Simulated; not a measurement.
# CaHg, a composed functional: a self-consistent calculation at fixed positions

Program: an electronic-structure code (development build), plane waves with its own PAW datasets. The cell is a known structure type with other elements put in, at an estimated volume. It was generated, and needn't be a real material.

## Input

Lengths are in Å, energies in eV and positions fractional. Keys for the starting density, mixing and convergence are left out.

```yaml
crystal:
  lattice:
    - [3.828091, 0.0, 0.0]
    - [0.0, 3.828091, 0.0]
    - [0.0, 0.0, 3.828091]
  atoms:
    - { symbol: Ca, position: [0.5, 0.5, 0.5] }
    - { symbol: Hg, position: [0.0, 0.0, 0.0] }
kpoints:
  mp_grid: { grid: [3, 3, 3], shift: [0, 0, 0] }
magnetization:
  spin_polarized: false
scf:
  occupations: { method: fermi_dirac }
hamiltonian:
  pseudopotentials: { kind: paw }
  xc:
    exchange: pbe
    correlation: pbe
    exx: { coeff: 0.261, omega: 0.329 }
basis:
  ecutwfc: 420
```

## Result

The hybrid ran on the mesh above. Its free energy and density were then corrected to a 5×5×5 mesh, by adding the change that a PBE run showed between the two meshes.

- Free energy: -15635.4882 eV per cell, -7817.7441 eV per atom (its zero depends on the PAW datasets)
- Valence electrons: 30
- k-points at the start of the run: 4
- Spin: not polarised

Electrons near each atom are the smooth valence density's integral over a sphere (radii in Å: Ca 1.40, Hg 1.40). The spheres may overlap, only waves up to 11 Å⁻¹ are summed, and the values aren't ionic charges.

| Atom | Electrons |
|---|---|
| Ca 1 | 8.35 |
| Hg 2 | 18.60 |

Long-wave Fourier components of the smooth valence density, as its integral over the cell times exp(-iG·r), in electrons:

| h k l | d, Å | Re | Im |
|---|---|---|---|
| 0 0 1 | 3.828 | 8.22 | 0.00 |
| 0 1 0 | 3.828 | 8.22 | 0.00 |
| 1 0 0 | 3.828 | 8.22 | 0.00 |
| 0 1 1 | 2.707 | 16.4 | 0.00 |
| 0 1 -1 | 2.707 | 16.4 | 0.00 |
| 1 0 1 | 2.707 | 16.4 | 0.00 |
| 1 0 -1 | 2.707 | 16.4 | 0.00 |
| 1 1 0 | 2.707 | 16.4 | 0.00 |
| 1 -1 0 | 2.707 | 16.4 | 0.00 |
| 1 1 1 | 2.210 | 4.79 | 0.00 |
| 1 1 -1 | 2.210 | 4.79 | 0.00 |
| 1 -1 1 | 2.210 | 4.79 | 0.00 |
| 1 -1 -1 | 2.210 | 4.79 | 0.00 |
| 0 0 2 | 1.914 | 10.6 | 0.00 |

This state isn't known to be the ground state.
